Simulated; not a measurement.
# Au2Gd2, r2SCAN: a self-consistent calculation at fixed positions

Program: an electronic-structure code (development build), plane waves with its own PAW datasets. The cell matches entry 2310076 of the Crystallography Open Database, at 1.001 times its volume per atom.

## Input

Lengths are in Å, energies in eV and positions fractional. Keys for the starting density, mixing and convergence are left out.

```yaml
crystal:
  lattice:
    - [3.60219921, 0.0, 0.0]
    - [0.0, 7.20439842, 0.0]
    - [0.0, 0.0, 3.60219921]
  atoms:
    - { symbol: Au, position: [0.0, 0.0, 0.0] }
    - { symbol: Au, position: [0.0, 0.5, 0.0] }
    - { symbol: Gd, position: [0.5, 0.25, 0.5], spin: 7.0 }
    - { symbol: Gd, position: [0.5, 0.75, 0.5], spin: -7.0 }
kpoints:
  mp_grid: { grid: [5, 3, 5], shift: [0.0, 0.5, 0.0] }
magnetization:
  spin_polarized: true
scf:
  occupations: { method: fermi_dirac, width: 0.0282 }
hamiltonian:
  pseudopotentials: { kind: paw }
  xc: r2scan
basis:
  ecutwfc: 500
```

## Result

- Free energy: -45022.8765 eV per cell, -11255.7191 eV per atom (its zero depends on the PAW datasets)
- Energy extrapolated to zero smearing: -45022.8750 eV per cell
- Valence electrons: 74
- k-points at the start of the run: 12
- Spin: collinear
- Total spin moment of the cell: about 0.0 μB

Electrons near each atom are the smooth valence density's integral over a sphere (radii in Å: Au 1.40, Gd 1.40). The spheres may overlap, only waves up to 11 Å⁻¹ are summed, and the values aren't ionic charges. The spin moments are the program's own, from other spheres that don't overlap.

| Atom | Electrons | Spin moment, μB |
|---|---|---|
| Au 1 | 17.93 | 0.00 |
| Au 2 | 17.93 | 0.00 |
| Gd 3 | 15.67 | 7.10 |
| Gd 4 | 15.67 | -7.10 |

Long-wave Fourier components of the smooth valence density, as its integral over the cell times exp(-iG·r), in electrons:

| h k l | d, Å | Re | Im |
|---|---|---|---|
| 0 0 1 | 3.602 | 3.27 | 0.00 |
| 0 2 0 | 3.602 | 3.27 | 0.00 |
| 1 0 0 | 3.602 | 3.27 | 0.00 |
| 0 2 1 | 2.547 | 37.5 | 0.00 |
| 0 2 -1 | 2.547 | 37.5 | 0.00 |
| 1 0 1 | 2.547 | 37.5 | 0.00 |
| 1 0 -1 | 2.547 | 37.5 | 0.00 |
| 1 2 0 | 2.547 | 37.5 | 0.00 |
| 1 -2 0 | 2.547 | 37.5 | 0.00 |
| 1 2 1 | 2.080 | 0.87 | 0.00 |
| 1 2 -1 | 2.080 | 0.87 | 0.00 |
| 1 -2 1 | 2.080 | 0.87 | 0.00 |
| 1 -2 -1 | 2.080 | 0.87 | 0.00 |
| 0 0 2 | 1.801 | 22.3 | 0.00 |

This state isn't known to be the ground state.
